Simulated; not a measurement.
# CeRbSe2, r2SCAN: a self-consistent calculation at fixed positions

Program: an electronic-structure code (development build), plane waves with its own PAW datasets. The cell is a known structure type with other elements put in, then strained and with its atoms displaced. It was generated, and needn't be a real material.

## Input

Lengths are in Å, energies in eV and positions fractional. Keys for the starting density, mixing and convergence are left out.

```yaml
crystal:
  lattice:
    - [4.640786, -0.051485, -0.036255]
    - [-2.36498, 3.901687, 0.039882]
    - [-2.401076, 1.363328, 8.324174]
  atoms:
    - { symbol: Ce, position: [0.979888, 0.975327, 0.000773] }
    - { symbol: Rb, position: [0.483584, 0.513744, 0.498903] }
    - { symbol: Se, position: [0.338683, 0.791405, 0.820808] }
    - { symbol: Se, position: [0.724545, 0.195386, 0.224818] }
kpoints:
  mp_grid: { grid: [5, 5, 2], shift: [0.0, 0.0, 0.5] }
magnetization:
  spin_polarized: false
scf:
  occupations: { method: fermi_dirac }
  lower_state_search: standard
hamiltonian:
  pseudopotentials: { kind: paw }
  xc: r2scan
basis:
  ecutwfc: 500
```

## Result

- Free energy: -20830.9982 eV per cell, -5207.7496 eV per atom (its zero depends on the PAW datasets)
- Energy extrapolated to zero smearing: -20830.8605 eV per cell
- Valence electrons: 53
- k-points at the start of the run: 25
- Spin: not polarised

Electrons near each atom are the smooth valence density's integral over a sphere (radii in Å: Ce 1.40, Rb 1.40, Se 1.40). The spheres may overlap, only waves up to 11 Å⁻¹ are summed, and the values aren't ionic charges.

| Atom | Electrons |
|---|---|
| Ce 1 | 9.19 |
| Rb 2 | 7.47 |
| Se 3 | 15.10 |
| Se 4 | 15.01 |

Long-wave Fourier components of the smooth valence density, as its integral over the cell times exp(-iG·r), in electrons:

| h k l | d, Å | Re | Im |
|---|---|---|---|
| 0 0 1 | 8.298 | 11.4 | -1.46 |
| 0 0 2 | 4.149 | -8.06 | 6.09 |
| 1 -1 -1 | 3.981 | -5.12 | -0.56 |
| 1 0 0 | 3.889 | -7.87 | 2.03 |
| 0 1 0 | 3.823 | 8.33 | 1.75 |
| 1 -1 0 | 3.805 | -12.8 | 6.81 |
| 1 0 -1 | 3.766 | -13.5 | 2.75 |
| 0 1 1 | 3.711 | -9.02 | 2.59 |
| 1 -1 -2 | 3.407 | 30.5 | 1.69 |
| 1 0 1 | 3.318 | 27.3 | -5.04 |
| 0 1 -1 | 3.274 | 32.6 | 4.67 |
| 1 0 -2 | 3.102 | -4.94 | -0.19 |
| 1 -1 1 | 3.099 | -6.75 | 1.96 |
| 0 1 2 | 3.074 | -16.5 | 5.28 |

This state isn't known to be the ground state.
